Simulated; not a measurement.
# Li2S2O6F2, PBE: a self-consistent calculation at fixed positions

Program: an electronic-structure code (development build), plane waves with its own PAW datasets. The cell is a slab in vacuum. It was generated, and needn't be a real material.

## Input

Lengths are in Å, energies in eV and positions fractional. Keys for the starting density, mixing and convergence are left out.

```yaml
crystal:
  lattice:
    - [4.987081, 0.0, 0.0]
    - [-0.000652, 5.732146, 0.0]
    - [0.0, 0.0, 16.359488]
  atoms:
    - { symbol: Li, position: [0.015228, 0.218086, 0.067957] }
    - { symbol: Li, position: [0.007574, 0.874155, 0.19944] }
    - { symbol: S, position: [0.737521, 0.372378, 0.230521] }
    - { symbol: S, position: [0.26935, 0.717531, 0.02909] }
    - { symbol: O, position: [0.780426, 0.592562, 0.212349] }
    - { symbol: O, position: [0.211661, 0.874444, 0.294903] }
    - { symbol: O, position: [0.230267, 0.480612, 0.057242] }
    - { symbol: O, position: [0.773612, 0.313066, 0.314586] }
    - { symbol: F, position: [0.421428, 0.353173, 0.22863] }
    - { symbol: F, position: [0.589881, 0.735353, 0.036068] }
    - { symbol: O, position: [0.817867, 0.189912, 0.180794] }
    - { symbol: O, position: [0.171644, 0.898335, 0.084736] }
kpoints:
  mp_grid: { grid: [4, 3, 1], shift: [0.0, 0.0, 0.0] }
magnetization:
  spin_polarized: false
scf:
  occupations: { method: fermi_dirac }
  lower_state_search: "off"
hamiltonian:
  pseudopotentials: { kind: paw }
  xc: pbe
basis:
  ecutwfc: 420
```

## Result

- Free energy: -7227.5923 eV per cell, -602.2994 eV per atom (its zero depends on the PAW datasets)
- Energy extrapolated to zero smearing: -7227.3816 eV per cell
- Valence electrons: 68
- k-points at the start of the run: 7
- Spin: not polarised

Electrons near each atom are the smooth valence density's integral over a sphere (radii in Å: Li 1.40, S 1.32, O 0.95, F 0.96). The spheres may overlap, only waves up to 11 Å⁻¹ are summed, and the values aren't ionic charges.

| Atom | Electrons |
|---|---|
| Li 1 | 3.08 |
| Li 2 | 3.37 |
| S 3 | 11.45 |
| S 4 | 8.56 |
| O 5 | 6.18 |
| O 6 | 5.17 |
| O 7 | 5.97 |
| O 8 | 5.91 |
| F 9 | 6.83 |
| F 10 | 6.79 |
| O 11 | 6.09 |
| O 12 | 5.95 |

Long-wave Fourier components of the smooth valence density, as its integral over the cell times exp(-iG·r), in electrons:

| h k l | d, Å | Re | Im |
|---|---|---|---|
| 0 0 1 | 16.360 | 28.0 | -46.7 |
| 0 0 2 | 8.180 | -11.6 | -20.0 |
| 0 1 0 | 5.732 | -8.28 | 1.28 |
| 0 0 3 | 5.453 | 6.25 | 3.42 |
| 0 1 1 | 5.410 | -9.77 | 15.6 |
| 0 1 -1 | 5.410 | 3.42 | 3.78 |
| 1 0 0 | 4.987 | 1.33 | 0.11 |
| 1 0 1 | 4.770 | 5.57 | -9.79 |
| 1 0 -1 | 4.770 | -6.38 | -4.90 |
| 0 1 2 | 4.694 | 5.90 | 17.8 |
| 0 1 -2 | 4.694 | 0.21 | 14.4 |
| 1 0 2 | 4.258 | -4.59 | -16.7 |
| 1 0 -2 | 4.258 | 0.41 | -11.8 |
| 0 0 4 | 4.090 | 16.8 | -12.2 |

This state isn't known to be the ground state.
